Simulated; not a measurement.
# TlClO4, PBE with spin-orbit coupling: a self-consistent calculation at fixed positions

Program: an electronic-structure code (development build), plane waves with its own PAW datasets. The cell is strained, with displaced atoms. It was generated, and needn't be a real material.

## Input

Lengths are in Å, energies in eV and positions fractional. Keys for the starting density, mixing and convergence are left out.

```yaml
crystal:
  lattice:
    - [0.087622, 3.857881, 3.745381]
    - [3.869557, 0.024585, 3.808419]
    - [3.886919, 3.93828, 0.007223]
  atoms:
    - { symbol: Tl, position: [0.487797, 0.508124, 0.502507] }
    - { symbol: Cl, position: [0.998969, 0.996616, 0.009326] }
    - { symbol: O, position: [0.129111, 0.126607, 0.123449] }
    - { symbol: O, position: [0.609272, 0.13544, 0.12502] }
    - { symbol: O, position: [0.13449, 0.121726, 0.618809] }
    - { symbol: O, position: [0.132111, 0.608935, 0.128257] }
kpoints:
  mp_grid: { grid: [4, 4, 4], shift: [0.0, 0.0, 0.0] }
magnetization:
  noncollinear: true
  spin_orbit: true
scf:
  occupations: { method: fermi_dirac }
hamiltonian:
  pseudopotentials: { kind: paw_fr }
  xc: pbe
basis:
  ecutwfc: 420
```

## Result

- Free energy: -14817.4899 eV per cell, -2469.5817 eV per atom (its zero depends on the PAW datasets)
- Energy extrapolated to zero smearing: -14817.4885 eV per cell
- Valence electrons: 44
- k-points at the start of the run: 36
- Spin: spinor wavefunctions, with every site's spin moment under 0.01 μB

Electrons near each atom are the smooth valence density's integral over a sphere (radii in Å: Tl 1.40, Cl 1.28, O 0.95). The spheres may overlap, only waves up to 11 Å⁻¹ are summed, and the values aren't ionic charges.

| Atom | Electrons |
|---|---|
| Tl 1 | 11.08 |
| Cl 2 | 7.33 |
| O 3 | 5.52 |
| O 4 | 5.50 |
| O 5 | 5.46 |
| O 6 | 5.48 |

Long-wave Fourier components of the smooth valence density, as its integral over the cell times exp(-iG·r), in electrons:

| h k l | d, Å | Re | Im |
|---|---|---|---|
| 1 1 1 | 4.468 | 2.30 | 7.52 |
| 0 0 1 | 4.456 | 2.41 | -7.67 |
| 0 1 0 | 4.432 | 2.08 | -7.39 |
| 1 0 0 | 4.334 | 1.81 | -8.84 |
| 1 0 1 | 3.884 | 12.0 | 0.33 |
| 0 1 1 | 3.833 | 11.7 | -0.69 |
| 1 1 0 | 3.772 | 11.7 | 0.31 |
| 1 1 2 | 2.766 | 8.79 | -0.18 |
| 0 1 -1 | 2.727 | 8.65 | -0.77 |
| 1 2 1 | 2.714 | 8.60 | -0.73 |
| 1 -1 0 | 2.692 | 8.49 | 0.28 |
| 2 1 1 | 2.686 | 8.45 | -0.12 |
| 1 0 -1 | 2.664 | 8.36 | 0.50 |
| 1 0 2 | 2.357 | -8.66 | -5.20 |

This state isn't known to be the ground state.
